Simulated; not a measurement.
# Rh5B4Eu2, PBE: a self-consistent calculation at fixed positions

Program: an electronic-structure code (development build), plane waves with its own PAW datasets. The cell is strained, with displaced atoms. It was generated, and needn't be a real material.

## Input

Lengths are in Å, energies in eV and positions fractional. Keys for the starting density, mixing and convergence are left out.

```yaml
crystal:
  lattice:
    - [-5.438631, -0.018629, 0.009135]
    - [2.70997, 0.021048, 5.592678]
    - [2.73613, 4.972138, 0.005785]
  atoms:
    - { symbol: Rh, position: [0.495133, 0.986349, 0.003979] }
    - { symbol: B, position: [0.465679, 0.272624, 0.672574] }
    - { symbol: B, position: [0.794069, 0.263736, 0.320384] }
    - { symbol: B, position: [0.552344, 0.745596, 0.338113] }
    - { symbol: B, position: [0.217336, 0.752274, 0.665211] }
    - { symbol: Rh, position: [0.250378, 0.501388, 0.495849] }
    - { symbol: Rh, position: [0.754142, 0.494181, 0.503154] }
    - { symbol: Eu, position: [0.145045, 0.28226, 0.000238] }
    - { symbol: Eu, position: [0.856127, 0.712575, 0.008108] }
    - { symbol: Rh, position: [0.999273, 0.004285, 0.500008] }
    - { symbol: Rh, position: [0.504849, 0.002733, 0.495312] }
kpoints:
  mp_grid: { grid: [4, 3, 4], shift: [0.5, 0.0, 0.0] }
magnetization:
  spin_polarized: false
scf:
  occupations: { method: fermi_dirac }
  lower_state_search: "off"
hamiltonian:
  pseudopotentials: { kind: paw }
  xc: pbe
basis:
  ecutwfc: 420
```

## Result

- Free energy: -50165.1975 eV per cell, -4560.4725 eV per atom (its zero depends on the PAW datasets)
- Energy extrapolated to zero smearing: -50164.3524 eV per cell
- Valence electrons: 131
- k-points at the start of the run: 24
- Spin: not polarised

Electrons near each atom are the smooth valence density's integral over a sphere (radii in Å: Rh 1.40, B 1.15, Eu 1.40). The spheres may overlap, only waves up to 11 Å⁻¹ are summed, and the values aren't ionic charges.

| Atom | Electrons |
|---|---|
| Rh 1 | 16.56 |
| B 2 | 3.07 |
| B 3 | 3.12 |
| B 4 | 3.17 |
| B 5 | 3.11 |
| Rh 6 | 16.87 |
| Rh 7 | 16.84 |
| Eu 8 | 14.79 |
| Eu 9 | 14.80 |
| Rh 10 | 16.71 |
| Rh 11 | 16.67 |

Long-wave Fourier components of the smooth valence density, as its integral over the cell times exp(-iG·r), in electrons:

| h k l | d, Å | Re | Im |
|---|---|---|---|
| 0 1 0 | 5.597 | 8.08 | 0.15 |
| 0 0 1 | 4.963 | -20.2 | -1.59 |
| 1 0 -1 | 4.400 | -1.26 | -1.00 |
| 1 -1 -1 | 4.397 | 0.29 | -0.68 |
| 1 0 0 | 4.385 | -0.74 | 0.19 |
| 1 -1 0 | 4.369 | -1.09 | 1.01 |
| 0 1 1 | 3.721 | 8.20 | 1.14 |
| 0 1 -1 | 3.706 | 7.16 | 2.11 |
| 1 1 -1 | 2.943 | -26.4 | -2.88 |
| 1 1 0 | 2.943 | -25.2 | -1.37 |
| 1 -2 -1 | 2.941 | -25.4 | 0.58 |
| 1 -2 0 | 2.929 | -24.0 | 2.74 |
| 0 2 0 | 2.799 | 28.8 | 1.43 |
| 1 -1 -2 | 2.750 | 5.21 | 1.42 |

This state isn't known to be the ground state.
